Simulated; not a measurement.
# C2Li2, a composed functional: a self-consistent calculation at fixed positions

Program: an electronic-structure code (development build), plane waves with its own PAW datasets. The cell is strained, with displaced atoms. It was generated, and needn't be a real material.

## Input

Lengths are in Å, energies in eV and positions fractional. Keys for the starting density, mixing and convergence are left out.

```yaml
crystal:
  lattice:
    - [-1.869997, 2.407287, 2.802515]
    - [3.693529, 0.026742, -0.054998]
    - [1.905373, 2.487518, -2.850068]
  atoms:
    - { symbol: C, position: [0.135939, 0.035038, 0.11732] }
    - { symbol: C, position: [0.876606, 0.005685, 0.847048] }
    - { symbol: Li, position: [0.757752, 0.220071, 0.281719] }
    - { symbol: Li, position: [0.26166, 0.734737, 0.75143] }
kpoints:
  mp_grid: { grid: [3, 4, 3], shift: [0, 0, 0] }
magnetization:
  spin_polarized: false
scf:
  occupations: { method: fermi_dirac }
hamiltonian:
  pseudopotentials: { kind: paw }
  xc:
    exchange: pbe
    correlation: pbe
    exx: [{ coeff: 0.162, omega: 1.151 }, { coeff: 0.062 }]
basis:
  ecutwfc: 420
```

## Result

The hybrid ran on the mesh above. Its free energy and density were then corrected to a 5×6×5 mesh, by adding the change that a PBE run showed between the two meshes.

- Free energy: -911.0962 eV per cell, -227.7741 eV per atom (its zero depends on the PAW datasets)
- Valence electrons: 14
- k-points at the start of the run: 19
- Spin: not polarised

Electrons near each atom are the smooth valence density's integral over a sphere (radii in Å: C 1.06, Li 1.40). The spheres may overlap, only waves up to 11 Å⁻¹ are summed, and the values aren't ionic charges.

| Atom | Electrons |
|---|---|
| C 1 | 4.10 |
| C 2 | 4.11 |
| Li 3 | 2.87 |
| Li 4 | 2.86 |

Long-wave Fourier components of the smooth valence density, as its integral over the cell times exp(-iG·r), in electrons:

| h k l | d, Å | Re | Im |
|---|---|---|---|
| 0 0 1 | 3.719 | 3.31 | 0.47 |
| 1 0 0 | 3.649 | 3.77 | -0.15 |
| 1 -1 -1 | 3.124 | 5.23 | -0.14 |
| 0 1 0 | 3.041 | 4.99 | -0.62 |
| 0 1 1 | 2.967 | -1.05 | -0.17 |
| 1 -1 0 | 2.928 | -0.20 | 1.05 |
| 1 0 -1 | 2.797 | 0.83 | -0.83 |
| 1 0 1 | 2.447 | 2.95 | -0.58 |
| 1 -1 -2 | 2.072 | 4.39 | -0.17 |
| 2 -1 -1 | 2.035 | 4.89 | -0.60 |
| 0 1 -1 | 2.011 | 4.55 | 0.31 |
| 1 1 0 | 2.001 | 4.40 | 0.01 |
| 0 1 2 | 1.948 | 0.02 | -0.08 |
| 1 1 1 | 1.907 | -0.44 | 0.02 |

This state isn't known to be the ground state.
